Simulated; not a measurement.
# Ni, PBE: a self-consistent calculation at fixed positions

Program: an electronic-structure code (development build), plane waves with its own PAW datasets. The system is an isolated atom, molecule or cluster in a periodic box.

## Input

Lengths are in Å, energies in eV and positions fractional. Keys for the starting density, mixing and convergence are left out.

```yaml
crystal:
  lattice:
    - [6.014679, 0.0, 0.0]
    - [0.0, 6.346949, 0.0]
    - [0.0, 0.0, 6.173719]
  atoms:
    - { symbol: Ni, position: [0.752611, 0.221307, 0.713651] }
kpoints:
  mp_grid: { grid: [1, 1, 1], shift: [0.0, 0.0, 0.0] }
magnetization:
  spin_polarized: false
scf:
  occupations: { method: fermi_dirac }
  lower_state_search: "off"
hamiltonian:
  pseudopotentials: { kind: paw }
  xc: pbe
basis:
  ecutwfc: 420
```

## Result

- Free energy: -5834.9448 eV per cell, -5834.9448 eV per atom (its zero depends on the PAW datasets)
- Energy extrapolated to zero smearing: -5834.7061 eV per cell
- Valence electrons: 18
- k-points at the start of the run: 1
- Spin: not polarised

Electrons near each atom are the smooth valence density's integral over a sphere (radii in Å: Ni 1.38). The spheres may overlap, only waves up to 11 Å⁻¹ are summed, and the values aren't ionic charges.

| Atom | Electrons |
|---|---|
| Ni 1 | 16.78 |

Long-wave Fourier components of the smooth valence density, as its integral over the cell times exp(-iG·r), in electrons:

| h k l | d, Å | Re | Im |
|---|---|---|---|
| 0 1 0 | 6.347 | 2.98 | -16.4 |
| 0 0 1 | 6.174 | -3.75 | 16.1 |
| 1 0 0 | 6.015 | 0.27 | 16.5 |
| 0 1 1 | 4.426 | 14.2 | 6.17 |
| 0 1 -1 | 4.426 | -15.5 | 0.75 |
| 1 1 0 | 4.366 | 15.3 | 2.52 |
| 1 -1 0 | 4.366 | -15.2 | 3.02 |
| 1 0 1 | 4.308 | -15.1 | -3.24 |
| 1 0 -1 | 4.308 | 14.9 | -3.73 |
| 1 1 1 | 3.565 | -5.57 | 13.5 |
| 1 1 -1 | 3.565 | -0.94 | -14.5 |
| 1 -1 1 | 3.565 | 0.46 | -14.5 |
| 1 -1 -1 | 3.565 | 6.00 | 13.3 |
| 0 2 0 | 3.174 | -13.1 | -4.93 |

This state isn't known to be the ground state.
